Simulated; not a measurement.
# PbSe, PBE: a self-consistent calculation at fixed positions

Program: an electronic-structure code (development build), plane waves with its own PAW datasets. The cell is a crystal's, with a point defect. It was generated, and needn't be a real material.

## Input

Lengths are in Å, energies in eV and positions fractional. Keys for the starting density, mixing and convergence are left out.

```yaml
crystal:
  lattice:
    - [-0.006534, 3.041366, 3.047398]
    - [3.04186, 0.001576, 3.039288]
    - [3.054937, 3.046332, -0.011501]
  atoms:
    - { symbol: Pb, position: [0.490764, 0.507814, 0.506343] }
    - { symbol: Se, position: [0.018032, 0.003251, 0.982624] }
kpoints:
  mp_grid: { grid: [5, 5, 5], shift: [0.0, 0.5, 0.5] }
magnetization:
  spin_polarized: false
scf:
  occupations: { method: fermi_dirac }
  lower_state_search: "off"
hamiltonian:
  pseudopotentials: { kind: paw }
  xc: pbe
basis:
  ecutwfc: 420
```

## Result

- Free energy: -17376.5820 eV per cell, -8688.2910 eV per atom (its zero depends on the PAW datasets)
- Energy extrapolated to zero smearing: -17376.5818 eV per cell
- Valence electrons: 30
- k-points at the start of the run: 63
- Spin: not polarised

Electrons near each atom are the smooth valence density's integral over a sphere (radii in Å: Pb 1.40, Se 1.40). The spheres may overlap, only waves up to 11 Å⁻¹ are summed, and the values aren't ionic charges.

| Atom | Electrons |
|---|---|
| Pb 1 | 11.88 |
| Se 2 | 14.96 |

Long-wave Fourier components of the smooth valence density, as its integral over the cell times exp(-iG·r), in electrons:

| h k l | d, Å | Re | Im |
|---|---|---|---|
| 0 0 1 | 3.531 | 3.31 | 1.65 |
| 1 0 0 | 3.523 | 3.31 | -1.85 |
| 1 1 1 | 3.513 | 3.38 | -0.03 |
| 0 1 0 | 3.511 | 3.38 | 0.18 |
| 0 1 1 | 3.052 | 18.5 | 0.32 |
| 1 1 0 | 3.049 | 18.5 | -1.42 |
| 1 0 1 | 3.043 | 18.6 | 0.09 |
| 1 0 -1 | 2.164 | 13.0 | -1.38 |
| 1 1 2 | 2.157 | 13.2 | 0.36 |
| 0 1 -1 | 2.155 | 13.1 | -1.13 |
| 2 1 1 | 2.153 | 13.1 | -1.02 |
| 1 -1 0 | 2.152 | 13.1 | -0.26 |
| 1 2 1 | 2.150 | 13.1 | -0.76 |
| 0 1 2 | 1.844 | 3.31 | 1.86 |

This state isn't known to be the ground state.
